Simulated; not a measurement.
# Zn3Ta, PBE with spin-orbit coupling: a self-consistent calculation at fixed positions

Program: an electronic-structure code (development build), plane waves with its own PAW datasets. The cell is a known structure type with other elements put in, then strained and with its atoms displaced. It was generated, and needn't be a real material.

## Input

Lengths are in Å, energies in eV and positions fractional. Keys for the starting density, mixing and convergence are left out.

```yaml
crystal:
  lattice:
    - [3.888045, 1.4e-05, 1.6e-05]
    - [1.4e-05, 3.888048, 9.0e-06]
    - [1.6e-05, 9.0e-06, 3.888045]
  atoms:
    - { symbol: Zn, position: [0.041955, 0.548058, 0.475763] }
    - { symbol: Zn, position: [0.499521, 0.017858, 0.514974] }
    - { symbol: Zn, position: [0.508641, 0.551545, 0.964702] }
    - { symbol: Ta, position: [0.978278, 0.040581, 0.993406] }
kpoints:
  mp_grid: { grid: [5, 5, 5], shift: [0.5, 0.5, 0.5] }
magnetization:
  noncollinear: true
  spin_orbit: true
scf:
  occupations: { method: fermi_dirac }
hamiltonian:
  pseudopotentials: { kind: paw_fr }
  xc: pbe
basis:
  ecutwfc: 420
```

## Result

- Free energy: -19912.1379 eV per cell, -4978.0345 eV per atom (its zero depends on the PAW datasets)
- Energy extrapolated to zero smearing: -19912.1125 eV per cell
- Valence electrons: 49
- k-points at the start of the run: 63
- Spin: spinor wavefunctions, with every site's spin moment under 0.01 μB

Electrons near each atom are the smooth valence density's integral over a sphere (radii in Å: Zn 1.40, Ta 1.40). The spheres may overlap, only waves up to 11 Å⁻¹ are summed, and the values aren't ionic charges.

| Atom | Electrons |
|---|---|
| Zn 1 | 11.64 |
| Zn 2 | 11.68 |
| Zn 3 | 11.68 |
| Ta 4 | 11.15 |

Long-wave Fourier components of the smooth valence density, as its integral over the cell times exp(-iG·r), in electrons:

| h k l | d, Å | Re | Im |
|---|---|---|---|
| 0 1 0 | 3.888 | -0.48 | 2.68 |
| 0 0 1 | 3.888 | -1.16 | 1.90 |
| 1 0 0 | 3.888 | -1.47 | -0.83 |
| 1 0 1 | 2.749 | -2.20 | -0.14 |
| 1 1 0 | 2.749 | -1.53 | 1.54 |
| 0 1 1 | 2.749 | -2.24 | 0.05 |
| 0 1 -1 | 2.749 | -2.13 | -0.91 |
| 1 -1 0 | 2.749 | -2.90 | 3.12 |
| 1 0 -1 | 2.749 | -1.30 | 6.77 |
| 1 1 1 | 2.245 | 24.3 | -5.61 |
| 1 -1 1 | 2.245 | 23.7 | 6.52 |
| 1 1 -1 | 2.245 | 22.1 | -9.28 |
| 1 -1 -1 | 2.245 | 24.6 | 2.43 |
| 0 2 0 | 1.944 | 18.9 | -10.2 |

This state isn't known to be the ground state.
